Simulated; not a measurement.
# S2Au6, r2SCAN: a self-consistent calculation at fixed positions

Program: an electronic-structure code (development build), plane waves with its own PAW datasets. The cell is a known structure type with other elements put in, then strained and with its atoms displaced. It was generated, and needn't be a real material.

## Input

Lengths are in Å, energies in eV and positions fractional. Keys for the starting density, mixing and convergence are left out.

```yaml
crystal:
  lattice:
    - [4.944257, 0.005769, 0.001209]
    - [-2.225319, 5.846544, 3.559588]
    - [0.753557, -2.992422, 3.574784]
  atoms:
    - { symbol: S, position: [0.018576, 0.190099, 0.793631] }
    - { symbol: S, position: [0.005454, 0.815668, 0.17716] }
    - { symbol: Au, position: [0.283873, 0.132332, 0.09763] }
    - { symbol: Au, position: [0.700338, 0.883645, 0.892196] }
    - { symbol: Au, position: [0.300955, 0.477491, 0.791105] }
    - { symbol: Au, position: [0.685332, 0.512659, 0.197315] }
    - { symbol: Au, position: [0.260913, 0.833162, 0.446963] }
    - { symbol: Au, position: [0.695522, 0.200676, 0.534904] }
kpoints:
  mp_grid: { grid: [4, 3, 4], shift: [0.0, 0.0, 0.5] }
magnetization:
  spin_polarized: false
scf:
  occupations: { method: fermi_dirac }
  lower_state_search: "off"
hamiltonian:
  pseudopotentials: { kind: paw }
  xc: r2scan
basis:
  ecutwfc: 500
```

## Result

- Free energy: -80786.1003 eV per cell, -10098.2625 eV per atom (its zero depends on the PAW datasets)
- Energy extrapolated to zero smearing: -80786.0457 eV per cell
- Valence electrons: 126
- k-points at the start of the run: 24
- Spin: not polarised

Electrons near each atom are the smooth valence density's integral over a sphere (radii in Å: S 1.32, Au 1.40). The spheres may overlap, only waves up to 11 Å⁻¹ are summed, and the values aren't ionic charges.

| Atom | Electrons |
|---|---|
| S 1 | 6.14 |
| S 2 | 6.58 |
| Au 3 | 18.03 |
| Au 4 | 17.90 |
| Au 5 | 17.97 |
| Au 6 | 17.85 |
| Au 7 | 18.29 |
| Au 8 | 17.93 |

Long-wave Fourier components of the smooth valence density, as its integral over the cell times exp(-iG·r), in electrons:

| h k l | d, Å | Re | Im |
|---|---|---|---|
| 0 1 0 | 6.770 | 7.84 | -3.83 |
| 1 0 0 | 4.676 | -16.6 | -2.29 |
| 0 0 1 | 4.610 | 6.86 | -0.33 |
| 1 -1 0 | 4.498 | 3.49 | -5.66 |
| 0 1 -1 | 4.107 | -6.56 | 1.34 |
| 1 -1 1 | 3.606 | -4.69 | 5.51 |
| 0 1 1 | 3.570 | 1.78 | 0.34 |
| 1 0 1 | 3.475 | 0.73 | -0.37 |
| 1 1 0 | 3.417 | 7.29 | 0.98 |
| 0 2 0 | 3.385 | 4.02 | 5.33 |
| 1 -2 0 | 3.215 | -7.63 | -1.02 |
| 1 0 -1 | 3.119 | -2.26 | 0.54 |
| 1 -2 1 | 2.953 | 40.5 | 9.83 |
| 0 2 -1 | 2.947 | 30.5 | -3.63 |

This state isn't known to be the ground state.
